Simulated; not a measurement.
# BiAg6O8, r2SCAN: a self-consistent calculation at fixed positions

Program: an electronic-structure code (development build), plane waves with its own PAW datasets. The cell is a slab in vacuum. It was generated, and needn't be a real material.

## Input

Lengths are in Å, energies in eV and positions fractional. Keys for the starting density, mixing and convergence are left out.

```yaml
crystal:
  lattice:
    - [7.379429, 0.0, 0.0]
    - [3.578147, 6.200583, 0.0]
    - [0.0, 0.0, 13.481794]
  atoms:
    - { symbol: Bi, position: [0.077274, 0.093801, 0.122899] }
    - { symbol: Ag, position: [0.065646, 0.560739, 0.107177] }
    - { symbol: Ag, position: [0.727501, 0.276847, 0.354546] }
    - { symbol: Ag, position: [0.173658, 0.334197, 0.355292] }
    - { symbol: Ag, position: [0.561637, 0.608914, 0.117734] }
    - { symbol: Ag, position: [0.224436, 0.747694, 0.334687] }
    - { symbol: Ag, position: [0.584785, 0.135879, 0.115961] }
    - { symbol: O, position: [0.291761, 0.289841, 0.1832] }
    - { symbol: O, position: [0.047892, 0.144968, 0.3207] }
    - { symbol: O, position: [0.283963, 0.702195, 0.193006] }
    - { symbol: O, position: [0.49003, 0.90675, 0.055012] }
    - { symbol: O, position: [0.388678, 0.459054, 0.376974] }
    - { symbol: O, position: [0.893072, 0.889822, 0.056153] }
    - { symbol: O, position: [0.670216, 0.355893, 0.168065] }
    - { symbol: O, position: [0.93782, 0.459392, 0.049612] }
kpoints:
  mp_grid: { grid: [3, 3, 1], shift: [0.0, 0.0, 0.0] }
magnetization:
  spin_polarized: false
scf:
  occupations: { method: methfessel_paxton, width: 0.0152 }
  lower_state_search: "off"
hamiltonian:
  pseudopotentials: { kind: paw }
  xc: r2scan
basis:
  ecutwfc: 500
```

## Result

- Free energy: -62557.5452 eV per cell, -4170.5030 eV per atom (its zero depends on the PAW datasets)
- Energy extrapolated to zero smearing: -62557.5451 eV per cell
- Valence electrons: 177
- k-points at the start of the run: 5
- Spin: not polarised

Electrons near each atom are the smooth valence density's integral over a sphere (radii in Å: Bi 1.40, Ag 1.40, O 0.95). The spheres may overlap, only waves up to 11 Å⁻¹ are summed, and the values aren't ionic charges.

| Atom | Electrons |
|---|---|
| Bi 1 | 12.37 |
| Ag 2 | 18.81 |
| Ag 3 | 17.93 |
| Ag 4 | 17.98 |
| Ag 5 | 18.65 |
| Ag 6 | 18.28 |
| Ag 7 | 18.01 |
| O 8 | 5.52 |
| O 9 | 5.54 |
| O 10 | 5.57 |
| O 11 | 5.45 |
| O 12 | 5.59 |
| O 13 | 5.46 |
| O 14 | 5.76 |
| O 15 | 5.78 |

Long-wave Fourier components of the smooth valence density, as its integral over the cell times exp(-iG·r), in electrons:

| h k l | d, Å | Re | Im |
|---|---|---|---|
| 0 0 1 | 13.482 | 37.7 | -123 |
| 0 0 2 | 6.741 | -10.5 | -28.5 |
| 1 0 0 | 6.392 | 4.01 | -18.7 |
| 1 1 0 | 6.291 | 19.4 | 6.75 |
| 0 1 0 | 6.201 | -24.0 | -22.3 |
| 1 0 1 | 5.775 | -24.1 | 14.1 |
| 1 0 -1 | 5.775 | 14.2 | 17.5 |
| 1 1 1 | 5.701 | -13.5 | -21.4 |
| 1 1 -1 | 5.701 | -21.9 | 21.4 |
| 0 1 1 | 5.633 | -15.4 | 32.7 |
| 0 1 -1 | 5.633 | 22.9 | -3.73 |
| 1 0 2 | 4.638 | 20.1 | 29.9 |
| 1 0 -2 | 4.638 | -18.1 | 3.83 |
| 1 1 2 | 4.599 | -19.6 | 20.6 |

This state isn't known to be the ground state.
